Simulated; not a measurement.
# V2B2, PBE +U: a self-consistent calculation at fixed positions

Program: an electronic-structure code (development build), plane waves with its own PAW datasets. The cell matches entry 2107291 of the Crystallography Open Database, at 1.018 times its volume per atom.

## Input

Lengths are in Å, energies in eV and positions fractional. Keys for the starting density, mixing and convergence are left out.

```yaml
crystal:
  lattice:
    - [1.53996485, 4.04884606, 0.0]
    - [1.53996485, -4.04884606, 0.0]
    - [0.0, 0.0, -2.99110106]
  atoms:
    - { symbol: V, position: [0.1475, 0.8525, 0.75], spin: 2.0 }
    - { symbol: V, position: [0.8525, 0.1475, 0.25], spin: -2.0 }
    - { symbol: B, position: [0.43757, 0.56243, 0.75] }
    - { symbol: B, position: [0.56243, 0.43757, 0.25] }
kpoints:
  mp_grid: { grid: [6, 6, 6], shift: [0.5, 0.5, 0.5] }
magnetization:
  spin_polarized: true
scf:
  occupations: { method: fermi_dirac }
  lower_state_search: "off"
hamiltonian:
  pseudopotentials: { kind: paw }
  xc: pbe
  hubbard: { projectors: atomic, sites: [{ species: V, l: d, u_eff: 3.91 }] }
basis:
  ecutwfc: 420
```

## Result

- Free energy: -6130.7133 eV per cell, -1532.6783 eV per atom (its zero depends on the PAW datasets)
- Energy extrapolated to zero smearing: -6130.7022 eV per cell
- Valence electrons: 32
- k-points at the start of the run: 36
- Spin: collinear
- Total spin moment of the cell: about 0.0 μB

Electrons near each atom are the smooth valence density's integral over a sphere (radii in Å: V 1.40, B 1.15). The spheres may overlap, only waves up to 11 Å⁻¹ are summed, and the values aren't ionic charges. The spin moments are the program's own, from other spheres that don't overlap.

| Atom | Electrons | Spin moment, μB |
|---|---|---|
| V 1 | 12.75 | 1.41 |
| V 2 | 12.75 | -1.41 |
| B 3 | 3.31 | 0.03 |
| B 4 | 3.31 | -0.03 |

Long-wave Fourier components of the smooth valence density, as its integral over the cell times exp(-iG·r), in electrons:

| h k l | d, Å | Re | Im |
|---|---|---|---|
| 1 -1 0 | 4.049 | -2.80 | 0.00 |
| 0 1 0 | 2.879 | 7.31 | 0.00 |
| 1 0 0 | 2.879 | 7.31 | 0.00 |
| 1 -1 1 | 2.406 | 12.0 | 0.00 |
| 1 -1 -1 | 2.406 | -12.0 | 0.00 |
| 0 1 1 | 2.074 | -9.95 | 0.00 |
| 0 1 -1 | 2.074 | 9.95 | 0.00 |
| 1 0 1 | 2.074 | 9.95 | 0.00 |
| 1 0 -1 | 2.074 | -9.95 | 0.00 |
| 1 -2 0 | 2.030 | -11.2 | 0.00 |
| 2 -1 0 | 2.030 | -11.2 | 0.00 |
| 2 -2 0 | 2.024 | -9.68 | 0.00 |
| 1 -2 1 | 1.680 | 3.56 | 0.00 |
| 1 -2 -1 | 1.680 | -3.56 | 0.00 |

This state isn't known to be the ground state.
